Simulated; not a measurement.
# MnSnIr, r2SCAN: a self-consistent calculation at fixed positions

Program: an electronic-structure code (development build), plane waves with its own PAW datasets. The cell matches entry 1522487 of the Crystallography Open Database, at 0.988 times its volume per atom.

## Input

Lengths are in Å, energies in eV and positions fractional. Keys for the starting density, mixing and convergence are left out.

```yaml
crystal:
  lattice:
    - [0.0, 3.078109, 3.078109]
    - [3.078109, 0.0, 3.078109]
    - [3.078109, 3.078109, 0.0]
  atoms:
    - { symbol: Mn, position: [0.0, 0.0, 0.0] }
    - { symbol: Sn, position: [0.25, 0.25, 0.25] }
    - { symbol: Ir, position: [0.5, 0.5, 0.5] }
kpoints:
  mp_grid: { grid: [5, 5, 5], shift: [0.0, 0.0, 0.0] }
magnetization:
  spin_polarized: false
scf:
  occupations: { method: fermi_dirac }
  lower_state_search: "off"
hamiltonian:
  pseudopotentials: { kind: paw }
  xc: r2scan
basis:
  ecutwfc: 500
```

## Result

- Free energy: -21888.4141 eV per cell, -7296.1380 eV per atom (its zero depends on the PAW datasets)
- Energy extrapolated to zero smearing: -21888.2858 eV per cell
- Valence electrons: 46
- k-points at the start of the run: 10
- Spin: not polarised

Electrons near each atom are the smooth valence density's integral over a sphere (radii in Å: Mn 1.40, Sn 1.40, Ir 1.40). The spheres may overlap, only waves up to 11 Å⁻¹ are summed, and the values aren't ionic charges.

| Atom | Electrons |
|---|---|
| Mn 1 | 14.26 |
| Sn 2 | 12.62 |
| Ir 3 | 15.90 |

Long-wave Fourier components of the smooth valence density, as its integral over the cell times exp(-iG·r), in electrons:

| h k l | d, Å | Re | Im |
|---|---|---|---|
| 0 0 1 | 3.554 | -0.15 | -9.26 |
| 0 1 0 | 3.554 | -0.15 | -9.26 |
| 1 0 0 | 3.554 | -0.15 | -9.26 |
| 1 1 1 | 3.554 | -0.15 | 9.26 |
| 0 1 1 | 3.078 | 12.4 | 0.00 |
| 1 0 1 | 3.078 | 12.4 | 0.00 |
| 1 1 0 | 3.078 | 12.4 | 0.00 |
| 0 1 -1 | 2.177 | 20.6 | 0.00 |
| 1 0 -1 | 2.177 | 20.6 | 0.00 |
| 1 1 2 | 2.177 | 20.6 | 0.00 |
| 1 2 1 | 2.177 | 20.6 | 0.00 |
| 1 -1 0 | 2.177 | 20.6 | 0.00 |
| 2 1 1 | 2.177 | 20.6 | 0.00 |
| 0 1 2 | 1.856 | 2.04 | 4.61 |

This state isn't known to be the ground state.
